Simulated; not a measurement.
# Zn3Ti, r2SCAN: a self-consistent calculation at fixed positions

Program: an electronic-structure code (development build), plane waves with its own PAW datasets. The cell matches entry 1527931 of the Crystallography Open Database, at 0.970 times its volume per atom.

## Input

Lengths are in Å, energies in eV and positions fractional. Keys for the starting density, mixing and convergence are left out.

```yaml
crystal:
  lattice:
    - [3.89304446, 0.0, 0.0]
    - [0.0, 3.89304446, 0.0]
    - [0.0, 0.0, 3.89304446]
  atoms:
    - { symbol: Zn, position: [0.0, 0.5, 0.5] }
    - { symbol: Zn, position: [0.5, 0.0, 0.5] }
    - { symbol: Zn, position: [0.5, 0.5, 0.0] }
    - { symbol: Ti, position: [0.0, 0.0, 0.0] }
kpoints:
  mp_grid: { grid: [5, 5, 5], shift: [0.5, 0.5, 0.5] }
magnetization:
  spin_polarized: false
scf:
  occupations: { method: fermi_dirac, width: 0.0246 }
  lower_state_search: "off"
hamiltonian:
  pseudopotentials: { kind: paw }
  xc: r2scan
basis:
  ecutwfc: 500
```

## Result

- Free energy: -12482.3068 eV per cell, -3120.5767 eV per atom (its zero depends on the PAW datasets)
- Energy extrapolated to zero smearing: -12482.3030 eV per cell
- Valence electrons: 48
- k-points at the start of the run: 10
- Spin: not polarised

Electrons near each atom are the smooth valence density's integral over a sphere (radii in Å: Zn 1.40, Ti 1.40). The spheres may overlap, only waves up to 11 Å⁻¹ are summed, and the values aren't ionic charges.

| Atom | Electrons |
|---|---|
| Zn 1 | 11.49 |
| Zn 2 | 11.49 |
| Zn 3 | 11.49 |
| Ti 4 | 10.79 |

Long-wave Fourier components of the smooth valence density, as its integral over the cell times exp(-iG·r), in electrons:

| h k l | d, Å | Re | Im |
|---|---|---|---|
| 0 0 1 | 3.893 | -0.86 | 0.00 |
| 0 1 0 | 3.893 | -0.86 | 0.00 |
| 1 0 0 | 3.893 | -0.86 | 0.00 |
| 0 1 1 | 2.753 | -1.36 | 0.00 |
| 0 1 -1 | 2.753 | -1.36 | 0.00 |
| 1 0 1 | 2.753 | -1.36 | 0.00 |
| 1 0 -1 | 2.753 | -1.36 | 0.00 |
| 1 1 0 | 2.753 | -1.36 | 0.00 |
| 1 -1 0 | 2.753 | -1.36 | 0.00 |
| 1 1 1 | 2.248 | 26.4 | 0.00 |
| 1 1 -1 | 2.248 | 26.4 | 0.00 |
| 1 -1 1 | 2.248 | 26.4 | 0.00 |
| 1 -1 -1 | 2.248 | 26.4 | 0.00 |
| 0 0 2 | 1.946 | 23.3 | 0.00 |

This state isn't known to be the ground state.
